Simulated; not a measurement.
# O8Ga2P2, LDA: a self-consistent calculation at fixed positions

Program: an electronic-structure code (development build), plane waves with its own PAW datasets. The cell is a slab in vacuum. It was generated, and needn't be a real material.

## Input

Lengths are in Å, energies in eV and positions fractional. Keys for the starting density, mixing and convergence are left out.

```yaml
crystal:
  lattice:
    - [4.951497, 0.0, 0.0]
    - [0.289941, 6.727025, 0.0]
    - [0.0, 0.0, 21.81798285]
  atoms:
    - { symbol: O, position: [0.178808, 0.814831, 0.43766801] }
    - { symbol: O, position: [0.847855, 0.320755, 0.56141337] }
    - { symbol: O, position: [0.230863, 0.18844, 0.42674029] }
    - { symbol: O, position: [0.796391, 0.697216, 0.57325971] }
    - { symbol: O, position: [0.28258, 0.043955, 0.52814566] }
    - { symbol: O, position: [0.742682, 0.537477, 0.47557474] }
    - { symbol: O, position: [0.624913, 0.968115, 0.44991317] }
    - { symbol: O, position: [0.408002, 0.473505, 0.55351557] }
    - { symbol: Ga, position: [0.822089, 0.758189, 0.42957117] }
    - { symbol: Ga, position: [0.217055, 0.252652, 0.57150591] }
    - { symbol: P, position: [0.332838, 0.996653, 0.45821288] }
    - { symbol: P, position: [0.717526, 0.50643, 0.54279301] }
kpoints:
  mp_grid: { grid: [4, 3, 1], shift: [0.5, 0.0, 0.0] }
magnetization:
  spin_polarized: false
scf:
  occupations: { method: fermi_dirac }
hamiltonian:
  pseudopotentials: { kind: paw }
  xc: lda
basis:
  ecutwfc: 420
efield:
  axis: 3
  dipole_correction: true
```

## Result

- Free energy: -13305.6319 eV per cell, -1108.8027 eV per atom (its zero depends on the PAW datasets)
- Energy extrapolated to zero smearing: -13305.5807 eV per cell
- Valence electrons: 84
- k-points at the start of the run: 6
- Spin: not polarised

Electrons near each atom are the smooth valence density's integral over a sphere (radii in Å: O 0.95, Ga 1.40, P 1.39). The spheres may overlap, only waves up to 11 Å⁻¹ are summed, and the values aren't ionic charges.

| Atom | Electrons |
|---|---|
| O 1 | 5.89 |
| O 2 | 5.99 |
| O 3 | 5.78 |
| O 4 | 5.80 |
| O 5 | 5.93 |
| O 6 | 5.94 |
| O 7 | 6.01 |
| O 8 | 5.83 |
| Ga 9 | 12.95 |
| Ga 10 | 12.97 |
| P 11 | 10.03 |
| P 12 | 10.56 |

Long-wave Fourier components of the smooth valence density, as its integral over the cell times exp(-iG·r), in electrons:

| h k l | d, Å | Re | Im |
|---|---|---|---|
| 0 0 1 | 21.818 | -77.5 | 0.35 |
| 0 0 2 | 10.909 | 59.7 | -0.59 |
| 0 0 3 | 7.273 | -34.5 | 0.67 |
| 0 1 0 | 6.727 | 0.36 | 0.36 |
| 0 1 1 | 6.428 | 9.40 | -8.03 |
| 0 1 -1 | 6.428 | -10.0 | 7.32 |
| 0 1 2 | 5.726 | -17.4 | 14.0 |
| 0 1 -2 | 5.726 | 17.9 | -13.4 |
| 0 0 4 | 5.455 | 7.53 | -0.56 |
| 1 0 0 | 4.947 | 2.78 | -0.23 |
| 0 1 3 | 4.938 | 22.4 | -17.2 |
| 0 1 -3 | 4.938 | -22.6 | 16.6 |
| 1 0 1 | 4.824 | 0.56 | -0.52 |
| 1 0 -1 | 4.824 | -4.63 | 0.66 |

This state isn't known to be the ground state.
